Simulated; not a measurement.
# Ba2CaBrO6, Hartree-Fock: a self-consistent calculation at fixed positions

Program: an electronic-structure code (development build), plane waves with its own PAW datasets. The cell is a known structure type with other elements put in, at an estimated volume. It was generated, and needn't be a real material.

## Input

Lengths are in Å, energies in eV and positions fractional. Keys for the starting density, mixing and convergence are left out.

```yaml
crystal:
  lattice:
    - [0.0, 4.15593, 4.15593]
    - [4.15593, 0.0, 4.15593]
    - [4.15593, 4.15593, 0.0]
  atoms:
    - { symbol: Ba, position: [0.25, 0.25, 0.25] }
    - { symbol: Ba, position: [0.75, 0.75, 0.75] }
    - { symbol: Ca, position: [0.0, 0.0, 0.0] }
    - { symbol: Br, position: [0.5, 0.5, 0.5] }
    - { symbol: O, position: [0.731, 0.269, 0.269] }
    - { symbol: O, position: [0.269, 0.731, 0.269] }
    - { symbol: O, position: [0.269, 0.731, 0.731] }
    - { symbol: O, position: [0.731, 0.269, 0.731] }
    - { symbol: O, position: [0.269, 0.269, 0.731] }
    - { symbol: O, position: [0.731, 0.731, 0.269] }
kpoints:
  mp_grid: { grid: [2, 2, 2], shift: [0, 0, 0] }
magnetization:
  spin_polarized: false
scf:
  occupations: { method: fermi_dirac }
hamiltonian:
  pseudopotentials: { kind: paw }
  xc: hf
basis:
  ecutwfc: 420
```

## Result

The hybrid ran on the mesh above. Its free energy and density were then corrected to a 4×4×4 mesh, by adding the change that a PBE run showed between the two meshes.

- Free energy: -19659.8047 eV per cell, -1965.9805 eV per atom (its zero depends on the PAW datasets)
- Valence electrons: 73
- k-points at the start of the run: 3
- Spin: not polarised

Electrons near each atom are the smooth valence density's integral over a sphere (radii in Å: Ba 1.40, Ca 1.40, Br 1.40, O 0.95). The spheres may overlap, only waves up to 11 Å⁻¹ are summed, and the values aren't ionic charges.

| Atom | Electrons |
|---|---|
| Ba 1 | 7.29 |
| Ba 2 | 7.29 |
| Ca 3 | 8.75 |
| Br 4 | 7.14 |
| O 5 | 5.77 |
| O 6 | 5.77 |
| O 7 | 5.77 |
| O 8 | 5.77 |
| O 9 | 5.77 |
| O 10 | 5.77 |

Long-wave Fourier components of the smooth valence density, as its integral over the cell times exp(-iG·r), in electrons:

| h k l | d, Å | Re | Im |
|---|---|---|---|
| 0 0 1 | 4.799 | -0.75 | 0.00 |
| 0 1 0 | 4.799 | -0.75 | 0.00 |
| 1 0 0 | 4.799 | -0.75 | 0.00 |
| 1 1 1 | 4.799 | -0.75 | 0.00 |
| 0 1 1 | 4.156 | 10.9 | 0.00 |
| 1 0 1 | 4.156 | 10.9 | 0.00 |
| 1 1 0 | 4.156 | 10.9 | 0.00 |
| 0 1 -1 | 2.939 | 5.63 | 0.00 |
| 1 0 -1 | 2.939 | 5.63 | 0.00 |
| 1 1 2 | 2.939 | 5.63 | 0.00 |
| 1 -1 0 | 2.939 | 5.63 | 0.00 |
| 1 2 1 | 2.939 | 5.63 | 0.00 |
| 2 1 1 | 2.939 | 5.63 | 0.00 |
| 0 1 2 | 2.506 | 4.16 | 0.00 |

This state isn't known to be the ground state.
